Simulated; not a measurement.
# N5P3, a composed functional: a self-consistent calculation at fixed positions

Program: an electronic-structure code (development build), plane waves with its own PAW datasets. The cell is strained, with displaced atoms. It was generated, and needn't be a real material.

## Input

Lengths are in Å, energies in eV and positions fractional. Keys for the starting density, mixing and convergence are left out.

```yaml
crystal:
  lattice:
    - [-0.085912, 2.639637, -0.068694]
    - [-0.186478, -0.115676, 4.45642]
    - [6.417263, 1.166057, -2.535307]
  atoms:
    - { symbol: "N", position: [0.116315, 0.983318, 0.791407] }
    - { symbol: "N", position: [0.918821, 0.182394, 0.195163] }
    - { symbol: "N", position: [0.496033, 0.497934, 0.98585] }
    - { symbol: P, position: [0.68516, 0.782381, 0.62699] }
    - { symbol: P, position: [0.330106, 0.15875, 0.36882] }
    - { symbol: P, position: [0.991071, 0.316982, 0.996922] }
    - { symbol: "N", position: [0.766978, 0.939312, 0.446046] }
    - { symbol: "N", position: [0.258388, 0.487444, 0.53518] }
kpoints:
  mp_grid: { grid: [5, 3, 2], shift: [0, 0, 0] }
magnetization:
  spin_polarized: false
scf:
  occupations: { method: fermi_dirac, width: 0.0612 }
hamiltonian:
  pseudopotentials: { kind: paw }
  xc:
    exchange: pbe
    correlation: pbe
    exx: { coeff: 0.137, omega: 0.109 }
basis:
  ecutwfc: 420
```

## Result

The hybrid ran on the mesh above. Its free energy and density were then corrected to a 7×5×3 mesh, by adding the change that a PBE run showed between the two meshes.

- Free energy: -4187.0799 eV per cell, -523.3850 eV per atom (its zero depends on the PAW datasets)
- Valence electrons: 40
- k-points at the start of the run: 16
- Spin: not polarised

Electrons near each atom are the smooth valence density's integral over a sphere (radii in Å: N 1.02, P 1.39). The spheres may overlap, only waves up to 11 Å⁻¹ are summed, and the values aren't ionic charges.

| Atom | Electrons |
|---|---|
| N 1 | 5.53 |
| N 2 | 5.28 |
| N 3 | 5.47 |
| P 4 | 7.34 |
| P 5 | 7.47 |
| P 6 | 8.15 |
| N 7 | 5.29 |
| N 8 | 5.67 |

Long-wave Fourier components of the smooth valence density, as its integral over the cell times exp(-iG·r), in electrons:

| h k l | d, Å | Re | Im |
|---|---|---|---|
| 0 0 1 | 6.339 | -2.88 | -0.02 |
| 0 1 -1 | 4.309 | 2.28 | -4.26 |
| 0 1 0 | 4.080 | 2.16 | -4.17 |
| 0 1 -2 | 3.203 | -9.39 | -2.95 |
| 0 0 2 | 3.169 | 5.32 | 0.95 |
| 0 1 1 | 2.936 | -7.68 | -3.84 |
| 1 0 0 | 2.614 | 2.21 | -0.62 |
| 1 0 1 | 2.543 | 3.68 | -0.51 |
| 1 -1 1 | 2.322 | 4.48 | -1.70 |
| 1 0 -1 | 2.307 | -3.87 | 0.59 |
| 0 1 -3 | 2.289 | -6.07 | 6.78 |
| 0 2 -1 | 2.220 | 0.98 | -5.63 |
| 1 1 0 | 2.210 | 4.52 | 1.51 |
| 1 -1 0 | 2.191 | 6.18 | 5.75 |

This state isn't known to be the ground state.
